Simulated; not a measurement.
# Zr2Ni5, r2SCAN: a self-consistent calculation at fixed positions

Program: an electronic-structure code (development build), plane waves with its own PAW datasets. The system is an isolated atom, molecule or cluster in a periodic box.

## Input

Lengths are in Å, energies in eV and positions fractional. Keys for the starting density, mixing and convergence are left out.

```yaml
crystal:
  lattice:
    - [12.935816, 0.0, 0.0]
    - [0.0, 13.474455, 0.0]
    - [0.0, 0.0, 13.182116]
  atoms:
    - { symbol: Zr, position: [0.541652673, 0.580078728, 0.524435635] }
    - { symbol: Ni, position: [0.624584588, 0.421356093, 0.613739171] }
    - { symbol: Ni, position: [0.412002709, 0.657353265, 0.386260078] }
    - { symbol: Ni, position: [0.390720761, 0.51597347, 0.649754387] }
    - { symbol: Ni, position: [0.356914336, 0.504554129, 0.468361235] }
    - { symbol: Ni, position: [0.643085664, 0.564260557, 0.350245613] }
    - { symbol: Zr, position: [0.440710223, 0.342646735, 0.557123445] }
kpoints:
  mp_grid: { grid: [1, 1, 1], shift: [0.0, 0.0, 0.0] }
magnetization:
  spin_polarized: false
scf:
  occupations: { method: fermi_dirac }
  lower_state_search: "off"
hamiltonian:
  pseudopotentials: { kind: paw }
  xc: r2scan
basis:
  ecutwfc: 500
```

## Result

- Free energy: -37597.8999 eV per cell, -5371.1286 eV per atom (its zero depends on the PAW datasets)
- Energy extrapolated to zero smearing: -37597.6818 eV per cell
- Valence electrons: 114
- k-points at the start of the run: 1
- Spin: not polarised

Electrons near each atom are the smooth valence density's integral over a sphere (radii in Å: Zr 1.40, Ni 1.38). The spheres may overlap, only waves up to 11 Å⁻¹ are summed, and the values aren't ionic charges.

| Atom | Electrons |
|---|---|
| Zr 1 | 9.86 |
| Ni 2 | 17.20 |
| Ni 3 | 17.15 |
| Ni 4 | 17.26 |
| Ni 5 | 17.34 |
| Ni 6 | 17.05 |
| Zr 7 | 9.79 |

Long-wave Fourier components of the smooth valence density, as its integral over the cell times exp(-iG·r), in electrons:

| h k l | d, Å | Re | Im |
|---|---|---|---|
| 0 1 0 | 13.475 | -93.6 | 11.7 |
| 0 0 1 | 13.182 | -87.0 | 2.11 |
| 1 0 0 | 12.936 | -84.9 | -9.18 |
| 0 1 1 | 9.423 | 92.5 | -12.0 |
| 0 1 -1 | 9.423 | 49.3 | -2.19 |
| 1 1 0 | 9.332 | 73.4 | -3.00 |
| 1 -1 0 | 9.332 | 63.2 | 15.2 |
| 1 0 1 | 9.233 | 69.5 | 6.91 |
| 1 0 -1 | 9.233 | 61.1 | 13.8 |
| 1 1 1 | 7.616 | -78.4 | 6.34 |
| 1 1 -1 | 7.616 | -33.4 | -10.2 |
| 1 -1 1 | 7.616 | -38.2 | -10.4 |
| 1 -1 -1 | 7.616 | -58.3 | -16.2 |
| 0 2 0 | 6.737 | 49.8 | -17.0 |

This state isn't known to be the ground state.
